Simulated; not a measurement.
# Fe6Ga6Sc, r2SCAN: a self-consistent calculation at fixed positions

Program: an electronic-structure code (development build), plane waves with its own PAW datasets. The cell is strained, with displaced atoms. It was generated, and needn't be a real material.

## Input

Lengths are in Å, energies in eV and positions fractional. Keys for the starting density, mixing and convergence are left out.

```yaml
crystal:
  lattice:
    - [-0.001326, 0.002043, 5.083516]
    - [4.274769, -4.367781, 2.538886]
    - [4.278489, 4.370124, -2.541118]
  atoms:
    - { symbol: Fe, position: [0.5291, 0.756258, 0.798971] }
    - { symbol: Fe, position: [0.524764, 0.225433, 0.22624] }
    - { symbol: Ga, position: [0.356555, 0.195155, 0.821256] }
    - { symbol: Ga, position: [0.665909, 0.842296, 0.162745] }
    - { symbol: Ga, position: [0.008631, 0.334013, 0.345313] }
    - { symbol: Ga, position: [0.000744, 0.649497, 0.660845] }
    - { symbol: Sc, position: [0.020759, 0.01957, 0.023898] }
    - { symbol: Ga, position: [0.351547, 0.64508, 0.379166] }
    - { symbol: Ga, position: [0.638102, 0.338176, 0.646208] }
    - { symbol: Fe, position: [0.448102, 0.004177, 0.465491] }
    - { symbol: Fe, position: [0.002543, 0.996506, 0.4988] }
    - { symbol: Fe, position: [0.51533, 0.47076, 0.967826] }
    - { symbol: Fe, position: [0.024758, 0.463541, 0.992014] }
kpoints:
  mp_grid: { grid: [4, 3, 3], shift: [0.0, 0.5, 0.0] }
magnetization:
  spin_polarized: false
scf:
  occupations: { method: fermi_dirac }
  lower_state_search: "off"
hamiltonian:
  pseudopotentials: { kind: paw }
  xc: r2scan
basis:
  ecutwfc: 500
```

## Result

- Free energy: -51793.7132 eV per cell, -3984.1318 eV per atom (its zero depends on the PAW datasets)
- Energy extrapolated to zero smearing: -51793.3553 eV per cell
- Valence electrons: 185
- k-points at the start of the run: 19
- Spin: not polarised

Electrons near each atom are the smooth valence density's integral over a sphere (radii in Å: Fe 1.40, Ga 1.40, Sc 1.40). The spheres may overlap, only waves up to 11 Å⁻¹ are summed, and the values aren't ionic charges.

| Atom | Electrons |
|---|---|
| Fe 1 | 15.82 |
| Fe 2 | 15.94 |
| Ga 3 | 12.52 |
| Ga 4 | 12.37 |
| Ga 5 | 12.25 |
| Ga 6 | 12.09 |
| Sc 7 | 9.44 |
| Ga 8 | 12.14 |
| Ga 9 | 12.34 |
| Fe 10 | 15.89 |
| Fe 11 | 15.82 |
| Fe 12 | 16.04 |
| Fe 13 | 15.85 |

Long-wave Fourier components of the smooth valence density, as its integral over the cell times exp(-iG·r), in electrons:

| h k l | d, Å | Re | Im |
|---|---|---|---|
| 0 0 1 | 6.115 | -1.35 | 0.55 |
| 0 1 0 | 6.111 | -3.03 | -9.67 |
| 1 0 0 | 4.396 | -22.0 | -2.07 |
| 1 1 -1 | 4.393 | -18.0 | -0.19 |
| 1 0 -1 | 4.371 | -8.65 | 8.81 |
| 0 1 -1 | 4.370 | -14.4 | 7.73 |
| 1 1 0 | 4.369 | -6.31 | 0.06 |
| 0 1 1 | 4.277 | -36.0 | -15.7 |
| 1 0 1 | 3.091 | -6.17 | 3.74 |
| 1 -1 0 | 3.091 | -0.41 | -1.63 |
| 1 1 -2 | 3.090 | -3.24 | -6.75 |
| 1 2 -1 | 3.088 | 2.43 | -5.48 |
| 1 -1 -1 | 3.066 | 0.71 | -0.77 |
| 1 0 -2 | 3.065 | 0.64 | 3.10 |

This state isn't known to be the ground state.
